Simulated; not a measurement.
# C2H4Cl2F2, a composed functional: a self-consistent calculation at fixed positions

Program: an electronic-structure code (development build), plane waves with its own PAW datasets. The cell is strained, with displaced atoms. It was generated, and needn't be a real material.

## Input

Lengths are in Å, energies in eV and positions fractional. Keys for the starting density, mixing and convergence are left out.

```yaml
crystal:
  lattice:
    - [6.904855, -0.039014, -0.06094]
    - [-0.023911, 4.220998, -0.025863]
    - [-1.643277, -0.020696, 4.862593]
  atoms:
    - { symbol: C, position: [0.19476, 0.862294, 0.349644] }
    - { symbol: C, position: [0.798681, 0.347495, 0.639002] }
    - { symbol: H, position: [0.149332, 0.644063, 0.297865] }
    - { symbol: H, position: [0.849291, 0.106954, 0.714877] }
    - { symbol: H, position: [0.27204, 0.886007, 0.57847] }
    - { symbol: H, position: [0.735484, 0.409185, 0.418736] }
    - { symbol: Cl, position: [0.369517, 0.015936, 0.174477] }
    - { symbol: Cl, position: [0.630259, 0.481217, 0.840358] }
    - { symbol: F, position: [0.024601, 0.041952, 0.269893] }
    - { symbol: F, position: [0.983628, 0.537825, 0.722232] }
kpoints:
  mp_grid: { grid: [3, 4, 4], shift: [0.0, 0.5, 0.5] }
magnetization:
  spin_polarized: false
scf:
  occupations: { method: fermi_dirac }
  lower_state_search: "off"
hamiltonian:
  pseudopotentials: { kind: paw }
  xc: { exchange: rpw86, correlation: pbe }
basis:
  ecutwfc: 420
```

## Result

- Free energy: -4393.7459 eV per cell, -439.3746 eV per atom (its zero depends on the PAW datasets)
- Energy extrapolated to zero smearing: -4393.7459 eV per cell
- Valence electrons: 40
- k-points at the start of the run: 24
- Spin: not polarised

Electrons near each atom are the smooth valence density's integral over a sphere (radii in Å: C 1.06, H 0.66, Cl 1.28, F 0.96). The spheres may overlap, only waves up to 11 Å⁻¹ are summed, and the values aren't ionic charges.

| Atom | Electrons |
|---|---|
| C 1 | 4.82 |
| C 2 | 4.38 |
| H 3 | 1.05 |
| H 4 | 0.85 |
| H 5 | 0.84 |
| H 6 | 0.86 |
| Cl 7 | 6.27 |
| Cl 8 | 6.23 |
| F 9 | 6.84 |
| F 10 | 6.75 |

Long-wave Fourier components of the smooth valence density, as its integral over the cell times exp(-iG·r), in electrons:

| h k l | d, Å | Re | Im |
|---|---|---|---|
| 1 0 0 | 6.521 | 7.96 | -0.33 |
| 0 0 1 | 4.848 | -2.25 | -0.42 |
| 1 0 -1 | 4.699 | 6.60 | 0.19 |
| 0 1 0 | 4.221 | 0.26 | -1.14 |
| 1 -1 0 | 3.567 | -5.18 | -11.3 |
| 1 1 0 | 3.520 | 5.22 | -10.1 |
| 1 0 1 | 3.393 | -16.0 | 0.14 |
| 2 0 0 | 3.261 | 4.74 | -0.69 |
| 2 0 -1 | 3.244 | 1.28 | -0.43 |
| 0 1 -1 | 3.203 | -0.79 | 17.6 |
| 0 1 1 | 3.164 | 0.74 | -18.2 |
| 1 1 -1 | 3.142 | -0.64 | 5.88 |
| 1 -1 -1 | 3.138 | 2.85 | 6.57 |
| 1 -1 1 | 2.666 | 3.57 | -6.78 |

This state isn't known to be the ground state.
